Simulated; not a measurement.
# Os4Lu2Si4, r2SCAN: a self-consistent calculation at fixed positions

Program: an electronic-structure code (development build), plane waves with its own PAW datasets. The cell is disordered. It was generated, and needn't be a real material.

## Input

Lengths are in Å, energies in eV and positions fractional. Keys for the starting density, mixing and convergence are left out.

```yaml
crystal:
  lattice:
    - [5.64974, -0.155849, 0.38985]
    - [-0.075562, 4.681497, 0.083893]
    - [1.105098, -0.287939, 6.753113]
  atoms:
    - { symbol: Os, position: [0.374003, 0.773919, 0.415124] }
    - { symbol: Os, position: [0.234412, 0.414417, 0.977302] }
    - { symbol: Os, position: [0.159197, 0.268712, 0.518461] }
    - { symbol: Os, position: [0.937564, 0.580793, 0.308794] }
    - { symbol: Lu, position: [0.619763, 0.291706, 0.633913] }
    - { symbol: Lu, position: [0.968633, 0.773615, 0.752354] }
    - { symbol: Si, position: [0.815335, 0.065494, 0.268302] }
    - { symbol: Si, position: [0.208183, 0.961555, 0.145792] }
    - { symbol: Si, position: [0.481173, 0.839969, 0.865414] }
    - { symbol: Si, position: [0.661252, 0.702934, 0.103754] }
kpoints:
  mp_grid: { grid: [3, 4, 3], shift: [0.0, 0.0, 0.0] }
magnetization:
  spin_polarized: false
scf:
  occupations: { method: fermi_dirac }
  lower_state_search: "off"
hamiltonian:
  pseudopotentials: { kind: paw }
  xc: r2scan
basis:
  ecutwfc: 500
```

## Result

- Free energy: -77630.7295 eV per cell, -7763.0730 eV per atom (its zero depends on the PAW datasets)
- Energy extrapolated to zero smearing: -77630.6190 eV per cell
- Valence electrons: 130
- k-points at the start of the run: 19
- Spin: not polarised

Electrons near each atom are the smooth valence density's integral over a sphere (radii in Å: Os 1.40, Lu 1.40, Si 1.40). The spheres may overlap, only waves up to 11 Å⁻¹ are summed, and the values aren't ionic charges.

| Atom | Electrons |
|---|---|
| Os 1 | 14.95 |
| Os 2 | 14.87 |
| Os 3 | 14.85 |
| Os 4 | 15.17 |
| Lu 5 | 23.09 |
| Lu 6 | 23.06 |
| Si 7 | 3.82 |
| Si 8 | 4.07 |
| Si 9 | 3.90 |
| Si 10 | 3.95 |

Long-wave Fourier components of the smooth valence density, as its integral over the cell times exp(-iG·r), in electrons:

| h k l | d, Å | Re | Im |
|---|---|---|---|
| 0 0 1 | 6.665 | -26.2 | 18.0 |
| 1 0 0 | 5.510 | 14.6 | -7.90 |
| 1 0 1 | 4.824 | -4.01 | -4.39 |
| 0 1 0 | 4.678 | -18.6 | 3.92 |
| 0 1 -1 | 3.861 | -8.85 | 5.63 |
| 1 0 -1 | 3.837 | 15.7 | -7.19 |
| 0 1 1 | 3.797 | 5.51 | 13.3 |
| 1 -1 0 | 3.633 | -4.46 | -18.3 |
| 1 1 0 | 3.502 | -4.78 | 22.4 |
| 1 -1 1 | 3.437 | 34.9 | 21.1 |
| 0 0 2 | 3.332 | -4.88 | -2.50 |
| 1 1 1 | 3.284 | -38.2 | 23.5 |
| 1 0 2 | 3.194 | -4.43 | -16.9 |
| 1 -1 -1 | 2.990 | -10.1 | 1.38 |

This state isn't known to be the ground state.
